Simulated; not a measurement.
# Sb2Sm2, PBE: a self-consistent calculation at fixed positions

Program: an electronic-structure code (development build), plane waves with its own PAW datasets. The cell is strained, with displaced atoms. It was generated, and needn't be a real material.

## Input

Lengths are in Å, energies in eV and positions fractional. Keys for the starting density, mixing and convergence are left out.

```yaml
crystal:
  lattice:
    - [-3.180418, 6.173134, 3.014787]
    - [3.216435, -0.0151, 3.081003]
    - [3.138064, 3.033754, 0.063271]
  atoms:
    - { symbol: Sb, position: [0.022935, 0.993448, 0.932271] }
    - { symbol: Sb, position: [0.495187, 0.457352, 0.015498] }
    - { symbol: Sm, position: [0.238585, 0.684042, 0.522113], spin: 5.0 }
    - { symbol: Sm, position: [0.760013, 0.245206, 0.489613], spin: -5.0 }
kpoints:
  mp_grid: { grid: [3, 5, 5], shift: [0.5, 0.0, 0.5] }
magnetization:
  spin_polarized: true
scf:
  occupations: { method: cold, width: 0.0694 }
hamiltonian:
  pseudopotentials: { kind: paw }
  xc: pbe
basis:
  ecutwfc: 420
```

## Result

- Free energy: -29461.1156 eV per cell, -7365.2789 eV per atom (its zero depends on the PAW datasets)
- Energy extrapolated to zero smearing: -29461.1100 eV per cell
- Valence electrons: 62
- k-points at the start of the run: 38
- Spin: collinear
- Total spin moment of the cell: about -0.2 μB

Electrons near each atom are the smooth valence density's integral over a sphere (radii in Å: Sb 1.40, Sm 1.40). The spheres may overlap, only waves up to 11 Å⁻¹ are summed, and the values aren't ionic charges. The spin moments are the program's own, from other spheres that don't overlap.

| Atom | Electrons | Spin moment, μB |
|---|---|---|
| Sb 1 | 13.39 | -0.02 |
| Sb 2 | 13.26 | -0.02 |
| Sm 3 | 13.83 | 5.38 |
| Sm 4 | 13.74 | -5.49 |

Long-wave Fourier components of the smooth valence density, as its integral over the cell times exp(-iG·r), in electrons:

| h k l | d, Å | Re | Im |
|---|---|---|---|
| 1 0 0 | 7.123 | 1.75 | -2.36 |
| 0 1 1 | 3.808 | 0.91 | 3.34 |
| 0 1 0 | 3.700 | -3.51 | -3.22 |
| 1 0 1 | 3.662 | 0.35 | 3.60 |
| 1 -1 0 | 3.611 | 0.36 | 0.06 |
| 1 1 1 | 3.590 | 0.07 | 1.51 |
| 2 0 0 | 3.562 | -0.04 | -2.47 |
| 0 0 1 | 3.493 | -0.60 | 3.93 |
| 1 -1 -1 | 3.167 | 34.8 | -9.97 |
| 2 0 1 | 3.063 | 35.7 | 0.41 |
| 1 1 0 | 3.032 | 34.0 | 5.50 |
| 2 -1 0 | 2.890 | 0.70 | -1.22 |
| 2 1 1 | 2.821 | -3.48 | -1.15 |
| 1 0 -1 | 2.786 | -3.98 | -5.69 |

This state isn't known to be the ground state. An open f shell has many self-consistent states, and a run often ends in a higher one.
